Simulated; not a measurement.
# F6CsBr, PBE: a self-consistent calculation at fixed positions

Program: an electronic-structure code (development build), plane waves with its own PAW datasets. The cell matches entry 1541189 of the Crystallography Open Database, at 1.019 times its volume per atom.

## Input

Lengths are in Å, energies in eV and positions fractional. Keys for the starting density, mixing and convergence are left out.

```yaml
crystal:
  lattice:
    - [5.260357, 0.0, 0.0]
    - [-0.595577, 5.226533, 0.0]
    - [-0.595577, -0.667302, 5.183761]
  atoms:
    - { symbol: F, position: [0.0778, 0.8089, 0.7042] }
    - { symbol: F, position: [0.7042, 0.0778, 0.8089] }
    - { symbol: F, position: [0.8089, 0.7042, 0.0778] }
    - { symbol: F, position: [0.9222, 0.1911, 0.2958] }
    - { symbol: F, position: [0.2958, 0.9222, 0.1911] }
    - { symbol: F, position: [0.1911, 0.2958, 0.9222] }
    - { symbol: Cs, position: [0.5, 0.5, 0.5] }
    - { symbol: Br, position: [0.0, 0.0, 0.0] }
kpoints:
  mp_grid: { grid: [4, 4, 4], shift: [0.0, 0.0, 0.0] }
magnetization:
  spin_polarized: false
scf:
  occupations: { method: fermi_dirac }
  lower_state_search: "off"
hamiltonian:
  pseudopotentials: { kind: paw }
  xc: pbe
basis:
  ecutwfc: 420
```

## Result

- Free energy: -13299.6786 eV per cell, -1662.4598 eV per atom (its zero depends on the PAW datasets)
- Energy extrapolated to zero smearing: -13299.6786 eV per cell
- Valence electrons: 58
- k-points at the start of the run: 14
- Spin: not polarised

Electrons near each atom are the smooth valence density's integral over a sphere (radii in Å: F 0.96, Cs 1.40, Br 1.40). The spheres may overlap, only waves up to 11 Å⁻¹ are summed, and the values aren't ionic charges.

| Atom | Electrons |
|---|---|
| F 1 | 6.67 |
| F 2 | 6.67 |
| F 3 | 6.67 |
| F 4 | 6.67 |
| F 5 | 6.67 |
| F 6 | 6.67 |
| Cs 7 | 6.69 |
| Br 8 | 7.35 |

Long-wave Fourier components of the smooth valence density, as its integral over the cell times exp(-iG·r), in electrons:

| h k l | d, Å | Re | Im |
|---|---|---|---|
| 0 0 1 | 5.184 | 11.1 | 0.00 |
| 1 0 0 | 5.184 | 11.1 | 0.00 |
| 0 1 0 | 5.184 | 11.1 | 0.00 |
| 0 1 -1 | 3.925 | 7.73 | 0.00 |
| 1 0 -1 | 3.925 | 7.73 | 0.00 |
| 1 -1 0 | 3.925 | 7.73 | 0.00 |
| 1 0 1 | 3.452 | 6.32 | 0.00 |
| 0 1 1 | 3.452 | 6.32 | 0.00 |
| 1 1 0 | 3.452 | 6.32 | 0.00 |
| 1 1 -1 | 3.129 | 4.52 | 0.00 |
| 1 -1 1 | 3.129 | 4.52 | 0.00 |
| 1 -1 -1 | 3.129 | 4.52 | 0.00 |
| 1 1 1 | 2.671 | -26.1 | 0.00 |
| 0 0 2 | 2.592 | -6.32 | 0.00 |

This state isn't known to be the ground state.
